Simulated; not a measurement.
# Li2Bi2F12, r2SCAN: a self-consistent calculation at fixed positions

Program: an electronic-structure code (development build), plane waves with its own PAW datasets. The cell is a slab in vacuum. It was generated, and needn't be a real material.

## Input

Lengths are in Å, energies in eV and positions fractional. Keys for the starting density, mixing and convergence are left out.

```yaml
crystal:
  lattice:
    - [5.261698, 0.0, 0.0]
    - [-2.72348, -5.06709, 0.0]
    - [0.0, 0.0, 18.315075]
  atoms:
    - { symbol: Li, position: [0.763626, 0.245453, 0.18504] }
    - { symbol: Li, position: [0.129927, 0.996664, 0.431563] }
    - { symbol: Bi, position: [0.102811, 0.887386, 0.06898] }
    - { symbol: Bi, position: [0.451558, 0.609752, 0.310945] }
    - { symbol: F, position: [0.42543, 0.187731, 0.025551] }
    - { symbol: F, position: [0.784334, 0.926738, 0.260657] }
    - { symbol: F, position: [0.274656, 0.030114, 0.173995] }
    - { symbol: F, position: [0.634417, 0.770418, 0.402388] }
    - { symbol: F, position: [0.910796, 0.130784, 0.073797] }
    - { symbol: F, position: [0.271575, 0.881582, 0.306029] }
    - { symbol: F, position: [0.757948, 0.622737, 0.114114] }
    - { symbol: F, position: [0.141853, 0.347731, 0.353694] }
    - { symbol: F, position: [0.292359, 0.49799, 0.21134] }
    - { symbol: F, position: [0.627259, 0.218233, 0.448966] }
    - { symbol: F, position: [0.271089, 0.687638, 0.057393] }
    - { symbol: F, position: [0.626072, 0.407411, 0.304636] }
kpoints:
  mp_grid: { grid: [4, 4, 1], shift: [0.5, 0.0, 0.0] }
magnetization:
  spin_polarized: false
scf:
  occupations: { method: cold, width: 0.2551 }
  lower_state_search: "off"
hamiltonian:
  pseudopotentials: { kind: paw }
  xc: r2scan
basis:
  ecutwfc: 500
```

## Result

- Free energy: -34943.7710 eV per cell, -2183.9857 eV per atom (its zero depends on the PAW datasets)
- Energy extrapolated to zero smearing: -34943.7760 eV per cell
- Valence electrons: 120
- k-points at the start of the run: 8
- Spin: not polarised

Electrons near each atom are the smooth valence density's integral over a sphere (radii in Å: Li 1.40, Bi 1.40, F 0.96). The spheres may overlap, only waves up to 11 Å⁻¹ are summed, and the values aren't ionic charges.

| Atom | Electrons |
|---|---|
| Li 1 | 2.26 |
| Li 2 | 2.19 |
| Bi 3 | 13.63 |
| Bi 4 | 13.95 |
| F 5 | 6.73 |
| F 6 | 6.71 |
| F 7 | 6.68 |
| F 8 | 6.76 |
| F 9 | 6.67 |
| F 10 | 6.65 |
| F 11 | 6.73 |
| F 12 | 6.85 |
| F 13 | 6.74 |
| F 14 | 6.54 |
| F 15 | 6.85 |
| F 16 | 6.85 |

Long-wave Fourier components of the smooth valence density, as the integral over the cell of the density times exp(-iG·r), in electrons:

| h k l | d, Å | Re | Im |
|---|---|---|---|
| 0 0 1 | 18.315 | 14.2 | -79.7 |
| 0 0 2 | 9.158 | -5.86 | -1.73 |
| 0 0 3 | 6.105 | 23.8 | -24.5 |
| 0 1 0 | 5.067 | 5.46 | 8.86 |
| 0 1 1 | 4.884 | 20.4 | 6.99 |
| 0 1 -1 | 4.884 | 1.41 | 2.37 |
| 1 -1 0 | 4.705 | 10.6 | -2.52 |
| 1 0 0 | 4.635 | -12.5 | -12.0 |
| 0 0 4 | 4.579 | -2.37 | -30.8 |
| 1 -1 1 | 4.557 | 5.03 | -25.9 |
| 1 -1 -1 | 4.557 | -5.58 | -4.04 |
| 1 0 1 | 4.493 | 6.88 | -2.38 |
| 1 0 -1 | 4.493 | 23.0 | -23.2 |
| 0 1 2 | 4.434 | 16.2 | -18.6 |

This state isn't known to be the ground state.
